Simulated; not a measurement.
# Sr4Cd2Sb4, r2SCAN: a self-consistent calculation at fixed positions

Program: an electronic-structure code (development build), plane waves with its own PAW datasets. The cell is a known structure type with other elements put in, at an estimated volume. It was generated, and needn't be a real material.

## Input

Lengths are in Å, energies in eV and positions fractional. Keys for the starting density, mixing and convergence are left out.

```yaml
crystal:
  lattice:
    - [4.617341, 0.0, 0.0]
    - [2.30867, -8.777922, 0.0]
    - [0.0, 0.0, -7.881124]
  atoms:
    - { symbol: Sr, position: [0.29708, 0.40584, 0.39476] }
    - { symbol: Sr, position: [0.70292, 0.59416, 0.89476] }
    - { symbol: Sr, position: [0.46603, 0.06794, 0.73448] }
    - { symbol: Sr, position: [0.53397, 0.93206, 0.23448] }
    - { symbol: Cd, position: [0.09575, 0.8085, 0.57788] }
    - { symbol: Cd, position: [0.90425, 0.1915, 0.07788] }
    - { symbol: Sb, position: [0.06294, 0.87412, 0.94128] }
    - { symbol: Sb, position: [0.93706, 0.12588, 0.44128] }
    - { symbol: Sb, position: [0.32509, 0.34982, 0.98596] }
    - { symbol: Sb, position: [0.67491, 0.65018, 0.48596] }
kpoints:
  mp_grid: { grid: [4, 2, 3], shift: [0.5, 0.5, 0.0] }
magnetization:
  spin_polarized: false
scf:
  occupations: { method: cold, width: 0.0179 }
  lower_state_search: "off"
hamiltonian:
  pseudopotentials: { kind: paw }
  xc: r2scan
basis:
  ecutwfc: 500
```

## Result

- Free energy: -56763.4933 eV per cell, -5676.3493 eV per atom (its zero depends on the PAW datasets)
- Energy extrapolated to zero smearing: -56763.4933 eV per cell
- Valence electrons: 140
- k-points at the start of the run: 8
- Spin: not polarised

Electrons near each atom are the smooth valence density's integral over a sphere (radii in Å: Sr 1.40, Cd 1.40, Sb 1.40). The spheres may overlap, only waves up to 11 Å⁻¹ are summed, and the values aren't ionic charges.

| Atom | Electrons |
|---|---|
| Sr 1 | 8.02 |
| Sr 2 | 8.02 |
| Sr 3 | 8.06 |
| Sr 4 | 8.06 |
| Cd 5 | 18.80 |
| Cd 6 | 18.80 |
| Sb 7 | 13.27 |
| Sb 8 | 13.27 |
| Sb 9 | 13.30 |
| Sb 10 | 13.30 |

Long-wave Fourier components of the smooth valence density, as its integral over the cell times exp(-iG·r), in electrons:

| h k l | d, Å | Re | Im |
|---|---|---|---|
| 0 1 0 | 8.778 | 18.3 | 0.00 |
| 0 1 1 | 5.864 | -19.3 | -25.5 |
| 0 1 -1 | 5.864 | 19.3 | -25.5 |
| 1 0 0 | 4.465 | 21.2 | 0.00 |
| 1 1 0 | 4.465 | 21.2 | 0.00 |
| 0 2 0 | 4.389 | -18.1 | 0.00 |
| 0 0 2 | 3.941 | 46.2 | 1.94 |
| 1 0 1 | 3.885 | 8.43 | -2.31 |
| 1 0 -1 | 3.885 | -8.43 | -2.31 |
| 1 1 1 | 3.885 | -8.43 | 2.31 |
| 1 1 -1 | 3.885 | 8.43 | 2.31 |
| 0 2 1 | 3.834 | -3.75 | 14.3 |
| 0 2 -1 | 3.834 | 3.75 | 14.3 |
| 1 2 0 | 3.625 | 20.8 | 0.00 |

This state isn't known to be the ground state.
